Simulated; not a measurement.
# SrHGeBa, PBE: a self-consistent calculation at fixed positions

Program: an electronic-structure code (development build), plane waves with its own PAW datasets. The cell is a known structure type with other elements put in, at an estimated volume. It was generated, and needn't be a real material.

## Input

Lengths are in Å, energies in eV and positions fractional. Keys for the starting density, mixing and convergence are left out.

```yaml
crystal:
  lattice:
    - [4.60934, 0.0, 0.0]
    - [-2.30467, 3.99181, 0.0]
    - [0.0, 0.0, 5.424853]
  atoms:
    - { symbol: Sr, position: [0.0, 0.0, 0.0] }
    - { symbol: H, position: [0.6667, 0.3333, 0.9056] }
    - { symbol: Ge, position: [0.3333, 0.6667, 0.4402] }
    - { symbol: Ba, position: [0.6667, 0.3333, 0.5585] }
kpoints:
  mp_grid: { grid: [5, 5, 4], shift: [0.0, 0.0, 0.0] }
magnetization:
  spin_polarized: false
scf:
  occupations: { method: fermi_dirac }
  lower_state_search: "off"
hamiltonian:
  pseudopotentials: { kind: paw }
  xc: pbe
basis:
  ecutwfc: 420
```

## Result

- Free energy: -13803.3187 eV per cell, -3450.8297 eV per atom (its zero depends on the PAW datasets)
- Energy extrapolated to zero smearing: -13803.2787 eV per cell
- Valence electrons: 35
- k-points at the start of the run: 33
- Spin: not polarised

Electrons near each atom are the smooth valence density's integral over a sphere (radii in Å: Sr 1.40, H 0.66, Ge 1.40, Ba 1.40). The spheres may overlap, only waves up to 11 Å⁻¹ are summed, and the values aren't ionic charges.

| Atom | Electrons |
|---|---|
| Sr 1 | 7.98 |
| H 2 | 0.72 |
| Ge 3 | 13.02 |
| Ba 4 | 7.76 |

Long-wave Fourier components of the smooth valence density, as its integral over the cell times exp(-iG·r), in electrons:

| h k l | d, Å | Re | Im |
|---|---|---|---|
| 0 0 1 | 5.425 | -9.85 | -1.53 |
| 0 1 0 | 3.992 | -2.61 | 4.40 |
| 1 0 0 | 3.992 | -2.61 | -4.40 |
| 1 -1 0 | 3.992 | -2.62 | 4.40 |
| 0 1 1 | 3.215 | 15.8 | -4.73 |
| 0 1 -1 | 3.215 | 6.30 | -6.48 |
| 1 0 1 | 3.215 | 6.30 | 6.48 |
| 1 0 -1 | 3.215 | 15.8 | 4.73 |
| 1 -1 1 | 3.215 | 15.8 | -4.73 |
| 1 -1 -1 | 3.215 | 6.32 | -6.48 |
| 0 0 2 | 2.712 | 13.1 | 4.97 |
| 1 1 0 | 2.305 | 13.7 | 0.00 |
| 1 -2 0 | 2.305 | 13.7 | 0.00 |
| 2 -1 0 | 2.305 | 13.7 | 0.00 |

This state isn't known to be the ground state.
